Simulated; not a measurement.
# O3BaZr, PBE: a self-consistent calculation at fixed positions

Program: an electronic-structure code (development build), plane waves with its own PAW datasets. The cell is strained, with displaced atoms. It was generated, and needn't be a real material.

## Input

Lengths are in Å, energies in eV and positions fractional. Keys for the starting density, mixing and convergence are left out.

```yaml
crystal:
  lattice:
    - [4.158643, 0.00522, -0.015421]
    - [0.00522, 4.249836, 0.014213]
    - [-0.015421, 0.014213, 4.192587]
  atoms:
    - { symbol: O, position: [0.024662, 0.522076, 0.481735] }
    - { symbol: O, position: [0.486151, 0.000549, 0.51269] }
    - { symbol: O, position: [0.487582, 0.477441, 0.988143] }
    - { symbol: Ba, position: [0.993078, 0.019706, 0.01314] }
    - { symbol: Zr, position: [0.52711, 0.51248, 0.478143] }
kpoints:
  mp_grid: { grid: [4, 4, 4], shift: [0.5, 0.0, 0.0] }
magnetization:
  spin_polarized: false
scf:
  occupations: { method: fermi_dirac, width: 0.0279 }
  lower_state_search: "off"
hamiltonian:
  pseudopotentials: { kind: paw }
  xc: pbe
basis:
  ecutwfc: 420
```

## Result

- Free energy: -11844.4462 eV per cell, -2368.8892 eV per atom (its zero depends on the PAW datasets)
- Energy extrapolated to zero smearing: -11844.4462 eV per cell
- Valence electrons: 40
- k-points at the start of the run: 32
- Spin: not polarised

Electrons near each atom are the smooth valence density's integral over a sphere (radii in Å: O 0.95, Ba 1.40, Zr 1.40). The spheres may overlap, only waves up to 11 Å⁻¹ are summed, and the values aren't ionic charges.

| Atom | Electrons |
|---|---|
| O 1 | 5.73 |
| O 2 | 5.70 |
| O 3 | 5.72 |
| Ba 4 | 7.38 |
| Zr 5 | 10.43 |

Long-wave Fourier components of the smooth valence density, as its integral over the cell times exp(-iG·r), in electrons:

| h k l | d, Å | Re | Im |
|---|---|---|---|
| 0 1 0 | 4.250 | -7.64 | -0.10 |
| 0 0 1 | 4.192 | -7.62 | -1.33 |
| 1 0 0 | 4.159 | -7.62 | -0.13 |
| 0 1 1 | 2.995 | 4.75 | -1.07 |
| 1 1 0 | 2.976 | 4.56 | 0.22 |
| 0 1 -1 | 2.974 | 4.40 | -3.20 |
| 1 -1 0 | 2.969 | 4.56 | -0.60 |
| 1 0 -1 | 2.963 | 4.41 | 0.61 |
| 1 0 1 | 2.942 | 4.59 | -0.79 |
| 1 -1 -1 | 2.434 | 9.11 | 1.17 |
| 1 1 -1 | 2.427 | 9.07 | 1.37 |
| 1 1 1 | 2.426 | 8.91 | 0.61 |
| 1 -1 1 | 2.411 | 9.03 | 0.42 |
| 0 2 0 | 2.125 | 14.5 | -0.86 |

This state isn't known to be the ground state.
